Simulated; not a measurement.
# Cu2Bi2As2O10, PBE: a self-consistent calculation at fixed positions

Program: an electronic-structure code (development build), plane waves with its own PAW datasets. The cell is a known structure type with other elements put in, at an estimated volume. It was generated, and needn't be a real material.

## Input

Lengths are in Å, energies in eV and positions fractional. Keys for the starting density, mixing and convergence are left out.

```yaml
crystal:
  lattice:
    - [6.84064598, 0.0, 0.0]
    - [-2.51195323, 6.49032376, 0.0]
    - [-0.50283518, -1.9265026, 4.9487603]
  atoms:
    - { symbol: Cu, position: [0.3634, 0.7345, 0.8307], spin: 1.0 }
    - { symbol: Cu, position: [0.6366, 0.2655, 0.1693], spin: 1.0 }
    - { symbol: Bi, position: [0.23608, 0.96812, 0.40945] }
    - { symbol: Bi, position: [0.76392, 0.03188, 0.59055] }
    - { symbol: As, position: [0.1864, 0.3875, 0.1578] }
    - { symbol: As, position: [0.8136, 0.6125, 0.8422] }
    - { symbol: O, position: [0.501, 0.05, 0.77] }
    - { symbol: O, position: [0.499, 0.95, 0.23] }
    - { symbol: O, position: [0.228, 0.628, 0.416] }
    - { symbol: O, position: [0.772, 0.372, 0.584] }
    - { symbol: O, position: [0.235, 0.423, 0.864] }
    - { symbol: O, position: [0.765, 0.577, 0.136] }
    - { symbol: O, position: [0.917, 0.202, 0.084] }
    - { symbol: O, position: [0.083, 0.798, 0.916] }
    - { symbol: O, position: [0.347, 0.275, 0.268] }
    - { symbol: O, position: [0.653, 0.725, 0.732] }
kpoints:
  mp_grid: { grid: [3, 3, 4], shift: [0.0, 0.5, 0.0] }
magnetization:
  spin_polarized: true
scf:
  occupations: { method: fermi_dirac }
hamiltonian:
  pseudopotentials: { kind: paw }
  xc: pbe
basis:
  ecutwfc: 420
```

## Result

- Free energy: -53421.9438 eV per cell, -3338.8715 eV per atom (its zero depends on the PAW datasets)
- Energy extrapolated to zero smearing: -53421.8562 eV per cell
- Valence electrons: 158
- k-points at the start of the run: 19
- Spin: collinear
- Total spin moment of the cell: about 2.0 μB

Electrons near each atom are the smooth valence density's integral over a sphere (radii in Å: Cu 1.40, Bi 1.40, As 1.40, O 0.95). The spheres may overlap, only waves up to 11 Å⁻¹ are summed, and the values aren't ionic charges. The spin moments are the program's own, from other spheres that don't overlap.

| Atom | Electrons | Spin moment, μB |
|---|---|---|
| Cu 1 | 18.46 | 0.64 |
| Cu 2 | 18.46 | 0.64 |
| Bi 3 | 12.66 | 0.00 |
| Bi 4 | 12.66 | 0.00 |
| As 5 | 16.34 | 0.00 |
| As 6 | 16.34 | 0.00 |
| O 7 | 5.65 | 0.14 |
| O 8 | 5.65 | 0.14 |
| O 9 | 5.75 | 0.04 |
| O 10 | 5.75 | 0.04 |
| O 11 | 5.71 | 0.05 |
| O 12 | 5.71 | 0.05 |
| O 13 | 5.70 | 0.05 |
| O 14 | 5.70 | 0.05 |
| O 15 | 5.75 | 0.04 |
| O 16 | 5.75 | 0.04 |

Long-wave Fourier components of the smooth valence density, as its integral over the cell times exp(-iG·r), in electrons:

| h k l | d, Å | Re | Im |
|---|---|---|---|
| 1 0 0 | 6.210 | -15.9 | 0.00 |
| 0 1 0 | 6.048 | -4.84 | 0.00 |
| 1 -1 0 | 5.643 | -26.5 | 0.00 |
| 0 0 1 | 4.949 | 18.3 | 0.00 |
| 0 1 -1 | 4.771 | 19.2 | 0.00 |
| 1 0 -1 | 4.391 | 10.9 | 0.00 |
| 1 -1 1 | 3.987 | -12.7 | 0.00 |
| 1 1 0 | 3.648 | 2.64 | 0.00 |
| 1 1 -1 | 3.608 | -17.9 | 0.00 |
| 1 -1 -1 | 3.501 | 12.7 | 0.00 |
| 1 0 1 | 3.499 | -9.29 | 0.00 |
| 2 -1 0 | 3.384 | 41.6 | 0.00 |
| 1 -2 0 | 3.305 | -11.4 | 0.00 |
| 0 1 1 | 3.290 | -59.8 | 0.00 |

This state isn't known to be the ground state.
